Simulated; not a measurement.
# FeO3Y, r2SCAN: a self-consistent calculation at fixed positions

Program: an electronic-structure code (development build), plane waves with its own PAW datasets. The cell is a known structure type with other elements put in, at an estimated volume. It was generated, and needn't be a real material.

## Input

Lengths are in Å, energies in eV and positions fractional. Keys for the starting density, mixing and convergence are left out.

```yaml
crystal:
  lattice:
    - [4.09158963, 0.0, 0.0]
    - [0.0, 4.09158963, 0.0]
    - [0.0, 0.0, 4.09158963]
  atoms:
    - { symbol: Fe, position: [0.0, 0.0, 0.0], spin: 5.0 }
    - { symbol: O, position: [0.5, 0.0, 0.0] }
    - { symbol: O, position: [0.0, 0.5, 0.0] }
    - { symbol: O, position: [0.0, 0.0, 0.5] }
    - { symbol: "Y", position: [0.5, 0.5, 0.5] }
kpoints:
  mp_grid: { grid: [5, 5, 5], shift: [0.5, 0.5, 0.5] }
magnetization:
  spin_polarized: true
scf:
  occupations: { method: fermi_dirac }
hamiltonian:
  pseudopotentials: { kind: paw }
  xc: r2scan
basis:
  ecutwfc: 500
```

## Result

- Free energy: -10054.6429 eV per cell, -2010.9286 eV per atom (its zero depends on the PAW datasets)
- Energy extrapolated to zero smearing: -10054.6280 eV per cell
- Valence electrons: 45
- k-points at the start of the run: 10
- Spin: collinear
- Total spin moment of the cell: about 4.8 μB

Electrons near each atom are the smooth valence density's integral over a sphere (radii in Å: Fe 1.40, O 0.95, Y 1.40). The spheres may overlap, only waves up to 11 Å⁻¹ are summed, and the values aren't ionic charges. The spin moments are the program's own, from other spheres that don't overlap.

| Atom | Electrons | Spin moment, μB |
|---|---|---|
| Fe 1 | 15.63 | 3.93 |
| O 2 | 5.64 | 0.21 |
| O 3 | 5.64 | 0.21 |
| O 4 | 5.64 | 0.21 |
| Y 5 | 8.37 | -0.01 |

Long-wave Fourier components of the smooth valence density, as the integral over the cell of the density times exp(-iG·r), in electrons:

| h k l | d, Å | Re | Im |
|---|---|---|---|
| 0 0 1 | 4.092 | 11.3 | 0.00 |
| 0 1 0 | 4.092 | 11.3 | 0.00 |
| 1 0 0 | 4.092 | 11.3 | 0.00 |
| 0 1 1 | 2.893 | 11.4 | 0.00 |
| 0 1 -1 | 2.893 | 11.4 | 0.00 |
| 1 0 1 | 2.893 | 11.4 | 0.00 |
| 1 0 -1 | 2.893 | 11.4 | 0.00 |
| 1 1 0 | 2.893 | 11.4 | 0.00 |
| 1 -1 0 | 2.893 | 11.4 | 0.00 |
| 1 1 1 | 2.362 | -5.33 | 0.00 |
| 1 1 -1 | 2.362 | -5.33 | 0.00 |
| 1 -1 1 | 2.362 | -5.33 | 0.00 |
| 1 -1 -1 | 2.362 | -5.33 | 0.00 |
| 0 0 2 | 2.046 | 20.8 | 0.00 |

This state isn't known to be the ground state.
